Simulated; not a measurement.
# Al4Mg4Ba2, PBE with spin-orbit coupling: a self-consistent calculation at fixed positions

Program: an electronic-structure code (development build), plane waves with its own PAW datasets. The cell is a known structure type with other elements put in, at an estimated volume. It was generated, and needn't be a real material.

## Input

Lengths are in Å, energies in eV and positions fractional. Keys for the starting density, mixing and convergence are left out.

```yaml
crystal:
  lattice:
    - [4.489263, 0.0, 0.0]
    - [0.0, 4.489263, 0.0]
    - [0.0, 0.0, 10.872995]
  atoms:
    - { symbol: Al, position: [0.0, 0.5, 0.867] }
    - { symbol: Al, position: [0.5, 0.0, 0.133] }
    - { symbol: Mg, position: [0.0, 0.0, 0.0] }
    - { symbol: Mg, position: [0.5, 0.5, 0.0] }
    - { symbol: Mg, position: [0.0, 0.5, 0.631] }
    - { symbol: Mg, position: [0.5, 0.0, 0.369] }
    - { symbol: Ba, position: [0.0, 0.5, 0.253] }
    - { symbol: Ba, position: [0.5, 0.0, 0.747] }
    - { symbol: Al, position: [0.0, 0.0, 0.5] }
    - { symbol: Al, position: [0.5, 0.5, 0.5] }
kpoints:
  mp_grid: { grid: [4, 4, 2], shift: [0.0, 0.0, 0.0] }
magnetization:
  noncollinear: true
  spin_orbit: true
scf:
  occupations: { method: fermi_dirac }
hamiltonian:
  pseudopotentials: { kind: paw_fr }
  xc: pbe
basis:
  ecutwfc: 420
```

## Result

- Free energy: -21752.9463 eV per cell, -2175.2946 eV per atom (its zero depends on the PAW datasets)
- Energy extrapolated to zero smearing: -21752.8362 eV per cell
- Valence electrons: 72
- k-points at the start of the run: 12
- Spin: spinor wavefunctions, with every site's spin moment under 0.01 μB

Electrons near each atom are the smooth valence density's integral over a sphere (radii in Å: Al 1.40, Mg 1.40, Ba 1.40). The spheres may overlap, only waves up to 11 Å⁻¹ are summed, and the values aren't ionic charges.

| Atom | Electrons |
|---|---|
| Al 1 | 2.18 |
| Al 2 | 2.18 |
| Mg 3 | 9.17 |
| Mg 4 | 9.17 |
| Mg 5 | 9.25 |
| Mg 6 | 9.25 |
| Ba 7 | 7.46 |
| Ba 8 | 7.46 |
| Al 9 | 2.08 |
| Al 10 | 2.08 |

Long-wave Fourier components of the smooth valence density, as its integral over the cell times exp(-iG·r), in electrons:

| h k l | d, Å | Re | Im |
|---|---|---|---|
| 0 0 1 | 10.873 | 4.08 | 0.00 |
| 0 0 2 | 5.436 | 5.63 | 0.00 |
| 0 1 1 | 4.149 | 0.00 | -2.93 |
| 0 1 -1 | 4.149 | 0.00 | 2.93 |
| 1 0 1 | 4.149 | 0.00 | 2.93 |
| 1 0 -1 | 4.149 | 0.00 | -2.93 |
| 0 0 3 | 3.624 | 24.5 | 0.00 |
| 0 1 2 | 3.462 | 0.00 | 13.0 |
| 0 1 -2 | 3.462 | 0.00 | -13.0 |
| 1 0 2 | 3.462 | 0.00 | -13.0 |
| 1 0 -2 | 3.462 | 0.00 | 13.0 |
| 1 1 0 | 3.174 | -7.46 | 0.00 |
| 1 -1 0 | 3.174 | -7.46 | 0.00 |
| 1 1 1 | 3.047 | 22.3 | 0.00 |

This state isn't known to be the ground state.
